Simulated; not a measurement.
# Dy6Br8, r2SCAN: a self-consistent calculation at fixed positions

Program: an electronic-structure code (development build), plane waves with its own PAW datasets. The cell is a known structure type with other elements put in, at an estimated volume. It was generated, and needn't be a real material.

## Input

Lengths are in Å, energies in eV and positions fractional. Keys for the starting density, mixing and convergence are left out.

```yaml
crystal:
  lattice:
    - [-4.588445, 4.588445, 4.588445]
    - [4.588445, -4.588445, 4.588445]
    - [4.588445, 4.588445, -4.588445]
  atoms:
    - { symbol: Dy, position: [0.25, 0.625, 0.375] }
    - { symbol: Dy, position: [0.375, 0.25, 0.625] }
    - { symbol: Dy, position: [0.75, 0.875, 0.125] }
    - { symbol: Dy, position: [0.125, 0.75, 0.875] }
    - { symbol: Dy, position: [0.625, 0.375, 0.25] }
    - { symbol: Dy, position: [0.875, 0.125, 0.75] }
    - { symbol: Br, position: [0.166, 0.166, 0.166] }
    - { symbol: Br, position: [0.834, 0.5, 0.0] }
    - { symbol: Br, position: [0.5, 0.0, 0.334] }
    - { symbol: Br, position: [0.0, 0.834, 0.5] }
    - { symbol: Br, position: [0.334, 0.5, 0.0] }
    - { symbol: Br, position: [0.666, 0.666, 0.666] }
    - { symbol: Br, position: [0.0, 0.334, 0.5] }
    - { symbol: Br, position: [0.5, 0.0, 0.834] }
kpoints:
  mp_grid: { grid: [3, 3, 3], shift: [0.5, 0.5, 0.5] }
magnetization:
  spin_polarized: false
scf:
  occupations: { method: fermi_dirac }
hamiltonian:
  pseudopotentials: { kind: paw }
  xc: r2scan
basis:
  ecutwfc: 500
```

## Result

- Free energy: -86044.2401 eV per cell, -6146.0171 eV per atom (its zero depends on the PAW datasets)
- Energy extrapolated to zero smearing: -86043.0936 eV per cell
- Valence electrons: 176
- k-points at the start of the run: 14 (the crystal's symmetry wasn't imposed)
- Spin: not polarised

Electrons near each atom are the smooth valence density's integral over a sphere (radii in Å: Dy 1.40, Br 1.40). The spheres may overlap, only waves up to 11 Å⁻¹ are summed, and the values aren't ionic charges.

| Atom | Electrons |
|---|---|
| Dy 1 | 17.89 |
| Dy 2 | 17.89 |
| Dy 3 | 17.89 |
| Dy 4 | 17.89 |
| Dy 5 | 17.89 |
| Dy 6 | 17.89 |
| Br 7 | 6.17 |
| Br 8 | 6.17 |
| Br 9 | 6.17 |
| Br 10 | 6.17 |
| Br 11 | 6.17 |
| Br 12 | 6.17 |
| Br 13 | 6.17 |
| Br 14 | 6.17 |

Long-wave Fourier components of the smooth valence density, as its integral over the cell times exp(-iG·r), in electrons:

| h k l | d, Å | Re | Im |
|---|---|---|---|
| 0 0 1 | 6.489 | 0.00 | 0.03 |
| 0 1 0 | 6.489 | 0.00 | 0.03 |
| 0 1 -1 | 6.489 | 0.00 | -0.03 |
| 1 0 0 | 6.489 | 0.00 | 0.03 |
| 1 0 -1 | 6.489 | 0.00 | 0.03 |
| 1 -1 0 | 6.489 | 0.00 | -0.03 |
| 0 1 1 | 3.746 | 17.2 | 34.2 |
| 0 1 -2 | 3.746 | 17.2 | 34.2 |
| 0 2 -1 | 3.746 | -17.2 | 34.2 |
| 1 0 1 | 3.746 | 17.2 | 34.2 |
| 1 0 -2 | 3.746 | -17.2 | -34.2 |
| 1 1 0 | 3.746 | 17.2 | 34.2 |
| 1 1 -2 | 3.746 | -17.2 | -34.2 |
| 1 -2 0 | 3.746 | 17.2 | 34.2 |

This state isn't known to be the ground state.
